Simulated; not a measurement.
# PLiS4Zn, a composed functional: a self-consistent calculation at fixed positions

Program: an electronic-structure code (development build), plane waves with its own PAW datasets. The cell is strained, with displaced atoms. It was generated, and needn't be a real material.

## Input

Lengths are in Å, energies in eV and positions fractional. Keys for the starting density, mixing and convergence are left out.

```yaml
crystal:
  lattice:
    - [-0.007154, 5.624802, 0.008786]
    - [5.63531, -0.007154, -0.002618]
    - [2.816111, 2.802, -4.370925]
  atoms:
    - { symbol: P, position: [0.733831, 0.253556, 0.469464] }
    - { symbol: Li, position: [0.527374, 0.510749, 0.971528] }
    - { symbol: S, position: [0.4161, 0.9506, 0.725972] }
    - { symbol: S, position: [0.103878, 0.146176, 0.232897] }
    - { symbol: S, position: [0.865961, 0.332741, 0.755591] }
    - { symbol: S, position: [0.649868, 0.575761, 0.255604] }
    - { symbol: Zn, position: [0.009213, 0.009054, 0.993943] }
kpoints:
  mp_grid: { grid: [4, 4, 4], shift: [0.0, 0.5, 0.0] }
magnetization:
  spin_polarized: false
scf:
  occupations: { method: gaussian, width: 0.2823 }
  lower_state_search: "off"
hamiltonian:
  pseudopotentials: { kind: paw }
  xc:
    exchange: { pbe: { weight: 1.0, kappa: 1.296, mu: 0.1799 } }
    correlation: pbesol
basis:
  ecutwfc: 420
```

## Result

- Free energy: -7865.0961 eV per cell, -1123.5852 eV per atom (its zero depends on the PAW datasets)
- Energy extrapolated to zero smearing: -7865.0961 eV per cell
- Valence electrons: 44
- k-points at the start of the run: 32
- Spin: not polarised

Electrons near each atom are the smooth valence density's integral over a sphere (radii in Å: P 1.39, Li 1.40, S 1.32, Zn 1.40). The spheres may overlap, only waves up to 11 Å⁻¹ are summed, and the values aren't ionic charges.

| Atom | Electrons |
|---|---|
| P 1 | 5.84 |
| Li 2 | 3.08 |
| S 3 | 5.82 |
| S 4 | 5.48 |
| S 5 | 5.42 |
| S 6 | 5.71 |
| Zn 7 | 11.85 |

Long-wave Fourier components of the smooth valence density, as the integral over the cell of the density times exp(-iG·r), in electrons:

| h k l | d, Å | Re | Im |
|---|---|---|---|
| 0 1 1 | 4.739 | 8.03 | 4.92 |
| 1 0 0 | 4.738 | 7.56 | 4.85 |
| 0 1 0 | 4.735 | 8.43 | -7.53 |
| 1 0 1 | 4.724 | 9.56 | -4.77 |
| 0 0 1 | 4.374 | 8.91 | 0.26 |
| 1 -1 0 | 3.986 | 8.66 | -1.31 |
| 1 1 1 | 3.976 | 8.41 | -3.46 |
| 1 -1 -1 | 2.950 | 12.7 | 9.09 |
| 1 1 0 | 2.944 | 11.1 | -10.5 |
| 1 -1 1 | 2.942 | 11.6 | -8.51 |
| 1 1 2 | 2.940 | 11.3 | 10.5 |
| 0 2 1 | 2.818 | 3.38 | -0.71 |
| 2 0 1 | 2.812 | 2.24 | 0.29 |
| 1 0 -1 | 2.592 | 6.53 | -0.28 |

This state isn't known to be the ground state.
